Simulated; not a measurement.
# Pb2I4, a composed functional: a self-consistent calculation at fixed positions

Program: an electronic-structure code (development build), plane waves with its own PAW datasets. The cell is strained, with displaced atoms. It was generated, and needn't be a real material.

## Input

Lengths are in Å, energies in eV and positions fractional. Keys for the starting density, mixing and convergence are left out.

```yaml
crystal:
  lattice:
    - [4.478173, 0.008853, -0.07245]
    - [-2.23142, 3.857145, -0.064109]
    - [-0.221911, -0.354862, 13.746452]
  atoms:
    - { symbol: Pb, position: [0.337463, 0.677395, 0.001742] }
    - { symbol: Pb, position: [0.680803, 0.335312, 0.497394] }
    - { symbol: I, position: [0.316834, 0.655893, 0.370106] }
    - { symbol: I, position: [0.668758, 0.328457, 0.867974] }
    - { symbol: I, position: [0.999731, 0.992227, 0.630564] }
    - { symbol: I, position: [0.006391, 0.998011, 0.131043] }
kpoints:
  mp_grid: { grid: [3, 3, 1], shift: [0, 0, 0] }
magnetization:
  spin_polarized: false
scf:
  occupations: { method: fermi_dirac }
hamiltonian:
  pseudopotentials: { kind: paw }
  xc:
    exchange: hjs_pbesol
    correlation: pbesol
    exx: { coeff: 0.311, omega: 0.227 }
basis:
  ecutwfc: 420
```

## Result

The hybrid ran on the mesh above. Its free energy and density were then corrected to a 5×5×2 mesh, by adding the change that a PBEsol run showed between the two meshes.

- Free energy: -53479.5868 eV per cell, -8913.2645 eV per atom (its zero depends on the PAW datasets)
- Valence electrons: 96
- k-points at the start of the run: 5
- Spin: not polarised

Electrons near each atom are the smooth valence density's integral over a sphere (radii in Å: Pb 1.40, I 1.40). The spheres may overlap, only waves up to 11 Å⁻¹ are summed, and the values aren't ionic charges.

| Atom | Electrons |
|---|---|
| Pb 1 | 11.85 |
| Pb 2 | 11.86 |
| I 3 | 15.12 |
| I 4 | 15.11 |
| I 5 | 15.11 |
| I 6 | 15.12 |

Long-wave Fourier components of the smooth valence density, as its integral over the cell times exp(-iG·r), in electrons:

| h k l | d, Å | Re | Im |
|---|---|---|---|
| 0 0 1 | 13.727 | -0.20 | -0.24 |
| 0 0 2 | 6.864 | 19.5 | 0.12 |
| 0 0 3 | 4.576 | -0.41 | -1.14 |
| 1 0 0 | 3.877 | 4.75 | -0.45 |
| 1 -1 0 | 3.867 | 1.21 | -0.99 |
| 0 1 0 | 3.858 | 3.04 | 0.49 |
| 1 0 -1 | 3.784 | 14.5 | -1.00 |
| 0 1 -1 | 3.765 | -13.3 | 0.84 |
| 1 -1 -1 | 3.724 | -14.4 | 1.23 |
| 1 -1 1 | 3.721 | 14.9 | 1.22 |
| 1 0 1 | 3.679 | -17.3 | -2.26 |
| 0 1 1 | 3.665 | 15.7 | 2.31 |
| 1 0 -2 | 3.456 | -8.49 | 33.0 |
| 0 1 -2 | 3.440 | -10.4 | 34.7 |

This state isn't known to be the ground state.
